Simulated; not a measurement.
# Ho2Se2, PBE: a self-consistent calculation at fixed positions

Program: an electronic-structure code (development build), plane waves with its own PAW datasets. The cell is a known structure type with other elements put in, then strained and with its atoms displaced. It was generated, and needn't be a real material.

## Input

Lengths are in Å, energies in eV and positions fractional. Keys for the starting density, mixing and convergence are left out.

```yaml
crystal:
  lattice:
    - [1.990996, 3.435829, 0.0268]
    - [-1.95809, 3.416831, 0.008007]
    - [0.031437, 0.033617, 6.61772]
  atoms:
    - { symbol: Ho, position: [0.006871, 0.987905, 0.981346] }
    - { symbol: Ho, position: [0.032112, 0.013322, 0.510733] }
    - { symbol: Se, position: [0.340672, 0.31674, 0.233299] }
    - { symbol: Se, position: [0.634935, 0.70107, 0.760455] }
kpoints:
  mp_grid: { grid: [5, 5, 3], shift: [0.5, 0.5, 0.5] }
magnetization:
  spin_polarized: false
scf:
  occupations: { method: fermi_dirac }
  lower_state_search: "off"
hamiltonian:
  pseudopotentials: { kind: paw }
  xc: pbe
basis:
  ecutwfc: 420
```

## Result

- Free energy: -33578.8513 eV per cell, -8394.7128 eV per atom (its zero depends on the PAW datasets)
- Energy extrapolated to zero smearing: -33578.2001 eV per cell
- Valence electrons: 74
- k-points at the start of the run: 38
- Spin: not polarised

Electrons near each atom are the smooth valence density's integral over a sphere (radii in Å: Ho 1.40, Se 1.40). The spheres may overlap, only waves up to 11 Å⁻¹ are summed, and the values aren't ionic charges.

| Atom | Electrons |
|---|---|
| Ho 1 | 19.19 |
| Ho 2 | 19.11 |
| Se 3 | 15.23 |
| Se 4 | 15.38 |

Long-wave Fourier components of the smooth valence density, as its integral over the cell times exp(-iG·r), in electrons:

| h k l | d, Å | Re | Im |
|---|---|---|---|
| 0 0 1 | 6.617 | 2.44 | 3.50 |
| 1 0 0 | 3.436 | 15.1 | -4.72 |
| 1 1 0 | 3.426 | 16.4 | -3.97 |
| 0 1 0 | 3.407 | 21.1 | 0.37 |
| 0 0 2 | 3.309 | 5.46 | 0.52 |
| 1 0 1 | 3.066 | -18.2 | 2.91 |
| 1 1 1 | 3.055 | 18.4 | 7.59 |
| 0 1 -1 | 3.033 | 19.8 | -1.87 |
| 1 0 -1 | 3.033 | 16.3 | 0.57 |
| 1 1 -1 | 3.030 | -19.3 | 1.76 |
| 0 1 1 | 3.026 | -21.3 | 5.51 |
| 1 0 2 | 2.399 | 30.4 | -0.61 |
| 1 1 2 | 2.392 | 33.6 | -0.90 |
| 0 1 -2 | 2.377 | 31.8 | -2.13 |

This state isn't known to be the ground state.
